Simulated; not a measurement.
# B7GaAu4, a composed functional: a self-consistent calculation at fixed positions

Program: an electronic-structure code (development build), plane waves with its own PAW datasets. The cell is a crystal's, with a point defect. It was generated, and needn't be a real material.

## Input

Lengths are in Å, energies in eV and positions fractional. Keys for the starting density, mixing and convergence are left out.

```yaml
crystal:
  lattice:
    - [6.420201, -0.046466, -0.063363]
    - [-3.250342, 5.547843, 0.037553]
    - [-0.035516, 0.0038, 3.58362]
  atoms:
    - { symbol: B, position: [0.194462, 0.348889, 0.547963] }
    - { symbol: B, position: [0.159772, 0.822044, 0.511474] }
    - { symbol: B, position: [0.654812, 0.322437, 0.501576] }
    - { symbol: B, position: [0.649037, 0.83582, 0.533581] }
    - { symbol: B, position: [0.321626, 0.170865, 0.448454] }
    - { symbol: B, position: [0.318803, 0.633212, 0.53097] }
    - { symbol: Ga, position: [0.822099, 0.15434, 0.473134] }
    - { symbol: B, position: [0.840976, 0.677434, 0.506668] }
    - { symbol: Au, position: [0.019084, 0.00926, 0.024758] }
    - { symbol: Au, position: [0.004102, 0.489907, 0.003066] }
    - { symbol: Au, position: [0.48862, 0.973433, 0.018129] }
    - { symbol: Au, position: [0.50068, 0.469976, 0.999766] }
kpoints:
  mp_grid: { grid: [3, 3, 5], shift: [0.5, 0.5, 0.5] }
magnetization:
  spin_polarized: false
scf:
  occupations: { method: gaussian, width: 0.0234 }
  lower_state_search: "off"
hamiltonian:
  pseudopotentials: { kind: paw }
  xc: { exchange: r2scan, correlation: pbe }
basis:
  ecutwfc: 500
```

## Result

- Free energy: -57520.5352 eV per cell, -4793.3779 eV per atom (its zero depends on the PAW datasets)
- Energy extrapolated to zero smearing: -57520.5348 eV per cell
- Valence electrons: 110
- k-points at the start of the run: 23
- Spin: not polarised

Electrons near each atom are the smooth valence density's integral over a sphere (radii in Å: B 1.15, Ga 1.40, Au 1.40). The spheres may overlap, only waves up to 11 Å⁻¹ are summed, and the values aren't ionic charges.

| Atom | Electrons |
|---|---|
| B 1 | 3.35 |
| B 2 | 2.96 |
| B 3 | 3.06 |
| B 4 | 3.19 |
| B 5 | 3.11 |
| B 6 | 3.20 |
| Ga 7 | 13.53 |
| B 8 | 2.87 |
| Au 9 | 18.06 |
| Au 10 | 18.03 |
| Au 11 | 18.05 |
| Au 12 | 18.01 |

Long-wave Fourier components of the smooth valence density, as its integral over the cell times exp(-iG·r), in electrons:

| h k l | d, Å | Re | Im |
|---|---|---|---|
| 1 -1 0 | 5.585 | -4.34 | 7.18 |
| 0 1 0 | 5.524 | 4.87 | -9.87 |
| 1 0 0 | 5.516 | 3.50 | 4.19 |
| 0 0 1 | 3.583 | 31.3 | -4.62 |
| 1 -2 0 | 3.215 | -6.77 | 6.50 |
| 2 -1 0 | 3.209 | -7.76 | -0.38 |
| 1 1 0 | 3.175 | 7.68 | -0.61 |
| 1 -1 -1 | 3.041 | 3.11 | -8.16 |
| 1 0 -1 | 3.027 | -4.35 | -7.85 |
| 0 1 1 | 3.009 | -6.04 | 0.28 |
| 0 1 -1 | 3.003 | -2.48 | 8.79 |
| 1 -1 1 | 2.991 | 3.72 | -7.18 |
| 1 0 1 | 2.983 | -2.15 | -10.3 |
| 2 -2 0 | 2.793 | 33.9 | -16.0 |

This state isn't known to be the ground state.
